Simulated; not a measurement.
# Sn3CuHf2, r2SCAN with spin-orbit coupling: a self-consistent calculation at fixed positions

Program: an electronic-structure code (development build), plane waves with its own PAW datasets. The cell is a known structure type with other elements put in, then strained and with its atoms displaced. It was generated, and needn't be a real material.

## Input

Lengths are in Å, energies in eV and positions fractional. Keys for the starting density, mixing and convergence are left out.

```yaml
crystal:
  lattice:
    - [3.939693, 0.03907, -0.079407]
    - [0.03907, 3.963791, 0.043366]
    - [-0.174032, 0.095041, 8.306969]
  atoms:
    - { symbol: Sn, position: [0.405972, 0.466648, 0.99695] }
    - { symbol: Cu, position: [0.005922, 0.932502, 0.026541] }
    - { symbol: Hf, position: [0.057236, 0.473549, 0.716321] }
    - { symbol: Hf, position: [0.466617, 0.961739, 0.236849] }
    - { symbol: Sn, position: [0.988798, 0.522964, 0.399733] }
    - { symbol: Sn, position: [0.529884, 0.039103, 0.620701] }
kpoints:
  mp_grid: { grid: [5, 5, 2], shift: [0.5, 0.5, 0.0] }
magnetization:
  noncollinear: true
  spin_orbit: true
scf:
  occupations: { method: fermi_dirac, width: 0.1048 }
hamiltonian:
  pseudopotentials: { kind: paw_fr }
  xc: r2scan
basis:
  ecutwfc: 500
```

## Result

- Free energy: -56127.9836 eV per cell, -9354.6639 eV per atom (its zero depends on the PAW datasets)
- Energy extrapolated to zero smearing: -56127.8976 eV per cell
- Valence electrons: 113
- k-points at the start of the run: 26
- Spin: spinor wavefunctions, with every site's spin moment under 0.01 μB

Electrons near each atom are the smooth valence density's integral over a sphere (radii in Å: Sn 1.40, Cu 1.40, Hf 1.40). The spheres may overlap, only waves up to 11 Å⁻¹ are summed, and the values aren't ionic charges.

| Atom | Electrons |
|---|---|
| Sn 1 | 12.59 |
| Cu 2 | 18.71 |
| Hf 3 | 24.13 |
| Hf 4 | 23.98 |
| Sn 5 | 12.43 |
| Sn 6 | 12.47 |

Long-wave Fourier components of the smooth valence density, as its integral over the cell times exp(-iG·r), in electrons:

| h k l | d, Å | Re | Im |
|---|---|---|---|
| 0 0 1 | 8.300 | 8.02 | -1.97 |
| 0 0 2 | 4.150 | -9.73 | -17.5 |
| 0 1 0 | 3.962 | 4.38 | 5.04 |
| 1 0 0 | 3.937 | 7.15 | -14.9 |
| 1 0 -1 | 3.615 | -0.61 | -28.4 |
| 0 1 1 | 3.608 | 22.6 | -22.0 |
| 0 1 -1 | 3.544 | 0.20 | 33.9 |
| 1 0 1 | 3.501 | 3.27 | 15.0 |
| 1 0 -2 | 2.917 | 12.9 | -2.31 |
| 0 1 2 | 2.899 | 0.05 | -12.8 |
| 0 1 -2 | 2.833 | 3.25 | 18.0 |
| 1 1 0 | 2.822 | -27.4 | 10.7 |
| 1 0 2 | 2.799 | 8.75 | 10.3 |
| 0 0 3 | 2.767 | 32.8 | -5.01 |

This state isn't known to be the ground state.
